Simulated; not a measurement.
# Bi4FeS7, a composed functional: a self-consistent calculation at fixed positions

Program: an electronic-structure code (development build), plane waves with its own PAW datasets. The cell is strained, with displaced atoms. It was generated, and needn't be a real material.

## Input

Lengths are in Å, energies in eV and positions fractional. Keys for the starting density, mixing and convergence are left out.

```yaml
crystal:
  lattice:
    - [-0.002997, 3.97839, 0.024205]
    - [6.355603, -1.994014, -0.018978]
    - [2.935852, -0.072068, -11.352939]
  atoms:
    - { symbol: Bi, position: [0.122223, 0.234886, 0.082587] }
    - { symbol: Bi, position: [0.91504, 0.771527, 0.916684] }
    - { symbol: Bi, position: [0.337343, 0.668556, 0.342889] }
    - { symbol: Bi, position: [0.67732, 0.364387, 0.653551] }
    - { symbol: Fe, position: [0.992069, 0.006857, 0.502385] }
    - { symbol: S, position: [0.967576, 0.951189, 0.30838] }
    - { symbol: S, position: [0.05184, 0.063346, 0.684327] }
    - { symbol: S, position: [0.255741, 0.496209, 0.868789] }
    - { symbol: S, position: [0.742622, 0.504252, 0.142082] }
    - { symbol: S, position: [0.312903, 0.698488, 0.553825] }
    - { symbol: S, position: [0.632084, 0.29571, 0.465461] }
    - { symbol: S, position: [0.544142, 0.001797, 0.995276] }
kpoints:
  mp_grid: { grid: [5, 3, 2], shift: [0.5, 0.0, 0.5] }
magnetization:
  spin_polarized: false
scf:
  occupations: { method: fermi_dirac, width: 0.0215 }
  lower_state_search: "off"
hamiltonian:
  pseudopotentials: { kind: paw }
  xc: { exchange: r2scan, correlation: pbe }
basis:
  ecutwfc: 500
```

## Result

- Free energy: -60466.8894 eV per cell, -5038.9075 eV per atom (its zero depends on the PAW datasets)
- Energy extrapolated to zero smearing: -60466.8894 eV per cell
- Valence electrons: 118
- k-points at the start of the run: 15
- Spin: not polarised

Electrons near each atom are the smooth valence density's integral over a sphere (radii in Å: Bi 1.40, Fe 1.40, S 1.32). The spheres may overlap, only waves up to 11 Å⁻¹ are summed, and the values aren't ionic charges.

| Atom | Electrons |
|---|---|
| Bi 1 | 12.62 |
| Bi 2 | 12.59 |
| Bi 3 | 12.64 |
| Bi 4 | 12.74 |
| Fe 5 | 15.32 |
| S 6 | 5.42 |
| S 7 | 5.43 |
| S 8 | 5.33 |
| S 9 | 5.28 |
| S 10 | 5.35 |
| S 11 | 5.43 |
| S 12 | 5.36 |

Long-wave Fourier components of the smooth valence density, as its integral over the cell times exp(-iG·r), in electrons:

| h k l | d, Å | Re | Im |
|---|---|---|---|
| 0 0 1 | 11.349 | -8.90 | 0.61 |
| 0 1 0 | 6.150 | 4.42 | 0.23 |
| 0 1 1 | 6.086 | -1.09 | -0.89 |
| 0 0 2 | 5.675 | 22.2 | -1.52 |
| 0 1 -1 | 4.914 | -11.1 | 1.41 |
| 0 1 2 | 4.818 | -16.0 | 0.14 |
| 1 0 0 | 3.787 | 18.0 | -0.78 |
| 1 -1 0 | 3.783 | 17.1 | -0.45 |
| 0 0 3 | 3.783 | 5.52 | 3.45 |
| 0 1 -2 | 3.729 | 44.4 | -3.51 |
| 1 -1 -1 | 3.689 | -11.6 | 0.40 |
| 1 0 1 | 3.665 | -7.91 | 0.36 |
| 0 1 3 | 3.659 | -27.2 | 2.19 |
| 1 0 -1 | 3.523 | 12.9 | -2.33 |

This state isn't known to be the ground state.
